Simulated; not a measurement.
# Ti2Cu4Se8K2, PBE: a self-consistent calculation at fixed positions

Program: an electronic-structure code (development build), plane waves with its own PAW datasets. The cell is a known structure type with other elements put in, then strained and with its atoms displaced. It was generated, and needn't be a real material.

## Input

Lengths are in Å, energies in eV and positions fractional. Keys for the starting density, mixing and convergence are left out.

```yaml
crystal:
  lattice:
    - [-7.683501, 0.001403, -0.012245]
    - [0.009071, 0.000884, 5.702346]
    - [0.002811, 9.419148, 2.85264]
  atoms:
    - { symbol: Ti, position: [0.755397, 0.398063, 0.220163] }
    - { symbol: Ti, position: [0.255973, 0.614165, 0.774894] }
    - { symbol: Cu, position: [0.990946, 0.46587, 0.000391] }
    - { symbol: Cu, position: [0.488563, 0.489463, 0.994163] }
    - { symbol: Se, position: [0.756014, 0.731939, 0.006802] }
    - { symbol: Se, position: [0.258773, 0.761316, 0.994209] }
    - { symbol: K, position: [0.748025, 0.939713, 0.630438] }
    - { symbol: K, position: [0.252408, 0.548558, 0.37142] }
    - { symbol: Se, position: [0.753411, 0.527724, 0.428428] }
    - { symbol: Se, position: [0.243353, 0.958738, 0.578934] }
    - { symbol: Cu, position: [0.745982, 0.895654, 0.212056] }
    - { symbol: Cu, position: [0.238313, 0.108587, 0.787086] }
    - { symbol: Se, position: [0.004781, 0.153178, 0.210854] }
    - { symbol: Se, position: [0.995723, 0.359547, 0.77996] }
    - { symbol: Se, position: [0.484698, 0.141414, 0.223728] }
    - { symbol: Se, position: [0.499532, 0.353626, 0.788163] }
kpoints:
  mp_grid: { grid: [3, 4, 2], shift: [0.0, 0.5, 0.0] }
magnetization:
  spin_polarized: false
scf:
  occupations: { method: fermi_dirac }
  lower_state_search: "off"
hamiltonian:
  pseudopotentials: { kind: paw }
  xc: pbe
basis:
  ecutwfc: 420
```

## Result

- Free energy: -78340.5102 eV per cell, -4896.2819 eV per atom (its zero depends on the PAW datasets)
- Energy extrapolated to zero smearing: -78340.3527 eV per cell
- Valence electrons: 246
- k-points at the start of the run: 12
- Spin: not polarised

Electrons near each atom are the smooth valence density's integral over a sphere (radii in Å: Ti 1.40, Cu 1.40, Se 1.40, K 1.40). The spheres may overlap, only waves up to 11 Å⁻¹ are summed, and the values aren't ionic charges.

| Atom | Electrons |
|---|---|
| Ti 1 | 11.13 |
| Ti 2 | 11.13 |
| Cu 3 | 18.68 |
| Cu 4 | 18.64 |
| Se 5 | 15.14 |
| Se 6 | 15.06 |
| K 7 | 7.81 |
| K 8 | 7.80 |
| Se 9 | 15.04 |
| Se 10 | 15.10 |
| Cu 11 | 18.54 |
| Cu 12 | 18.70 |
| Se 13 | 15.11 |
| Se 14 | 15.07 |
| Se 15 | 14.98 |
| Se 16 | 15.10 |

Long-wave Fourier components of the smooth valence density, as its integral over the cell times exp(-iG·r), in electrons:

| h k l | d, Å | Re | Im |
|---|---|---|---|
| 0 0 1 | 9.419 | 53.9 | 1.25 |
| 1 0 0 | 7.684 | 1.36 | -1.73 |
| 1 0 1 | 5.955 | 55.5 | 0.36 |
| 1 0 -1 | 5.953 | -56.0 | -1.10 |
| 0 1 1 | 5.458 | -23.5 | -6.63 |
| 0 1 0 | 5.457 | -24.2 | -10.3 |
| 0 0 2 | 4.709 | -21.4 | -0.01 |
| 1 -1 -1 | 4.456 | -6.46 | 14.7 |
| 1 -1 0 | 4.456 | 9.20 | -12.8 |
| 1 1 1 | 4.444 | 8.02 | 13.9 |
| 1 1 0 | 4.443 | -9.23 | -21.4 |
| 0 1 2 | 4.222 | -36.0 | 15.2 |
| 0 1 -1 | 4.221 | -36.2 | 15.6 |
| 1 0 2 | 4.016 | 13.6 | -2.18 |

This state isn't known to be the ground state.
